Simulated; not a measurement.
# PtCl4K2, ωPBEh: a self-consistent calculation at fixed positions

Program: an electronic-structure code (development build), plane waves with its own PAW datasets. The cell matches entry 7243940 of the Crystallography Open Database, at 1.050 times its volume per atom.

## Input

Lengths are in Å, energies in eV and positions fractional. Keys for the starting density, mixing and convergence are left out.

```yaml
crystal:
  lattice:
    - [7.18466123, 0.0, 0.0]
    - [0.0, 7.18466123, 0.0]
    - [0.0, 0.0, 4.22513535]
  atoms:
    - { symbol: Pt, position: [0.5, 0.5, 0.5] }
    - { symbol: Cl, position: [0.737, 0.263, 0.5] }
    - { symbol: Cl, position: [0.737, 0.737, 0.5] }
    - { symbol: Cl, position: [0.263, 0.737, 0.5] }
    - { symbol: Cl, position: [0.263, 0.263, 0.5] }
    - { symbol: K, position: [0.0, 0.5, 0.0] }
    - { symbol: K, position: [0.5, 0.0, 0.0] }
kpoints:
  mp_grid: { grid: [2, 2, 3], shift: [0, 0, 0] }
magnetization:
  spin_polarized: false
scf:
  occupations: { method: fermi_dirac, width: 0.1116 }
hamiltonian:
  pseudopotentials: { kind: paw }
  xc: wpbeh
basis:
  ecutwfc: 420
```

## Result

The hybrid ran on the mesh above. Its free energy and density were then corrected to a 3×3×4 mesh, by adding the change that a PBE run showed between the two meshes.

- Free energy: -19926.4212 eV per cell, -2846.6316 eV per atom (its zero depends on the PAW datasets)
- Valence electrons: 64
- k-points at the start of the run: 6
- Spin: not polarised

Electrons near each atom are the smooth valence density's integral over a sphere (radii in Å: Pt 1.40, Cl 1.28, K 1.40). The spheres may overlap, only waves up to 11 Å⁻¹ are summed, and the values aren't ionic charges.

| Atom | Electrons |
|---|---|
| Pt 1 | 16.83 |
| Cl 2 | 6.23 |
| Cl 3 | 6.23 |
| Cl 4 | 6.23 |
| Cl 5 | 6.23 |
| K 6 | 7.80 |
| K 7 | 7.80 |

Long-wave Fourier components of the smooth valence density, as its integral over the cell times exp(-iG·r), in electrons:

| h k l | d, Å | Re | Im |
|---|---|---|---|
| 0 1 0 | 7.185 | -18.4 | 0.00 |
| 1 0 0 | 7.185 | -18.4 | 0.00 |
| 1 1 0 | 5.080 | 0.99 | 0.00 |
| 1 -1 0 | 5.080 | 0.99 | 0.00 |
| 0 0 1 | 4.225 | -20.8 | 0.00 |
| 0 1 1 | 3.642 | 13.9 | 0.00 |
| 0 1 -1 | 3.642 | 13.9 | 0.00 |
| 1 0 1 | 3.642 | 13.9 | 0.00 |
| 1 0 -1 | 3.642 | 13.9 | 0.00 |
| 0 2 0 | 3.592 | 6.82 | 0.00 |
| 2 0 0 | 3.592 | 6.82 | 0.00 |
| 1 1 1 | 3.248 | -22.3 | 0.00 |
| 1 1 -1 | 3.248 | -22.3 | 0.00 |
| 1 -1 1 | 3.248 | -22.3 | 0.00 |

This state isn't known to be the ground state.
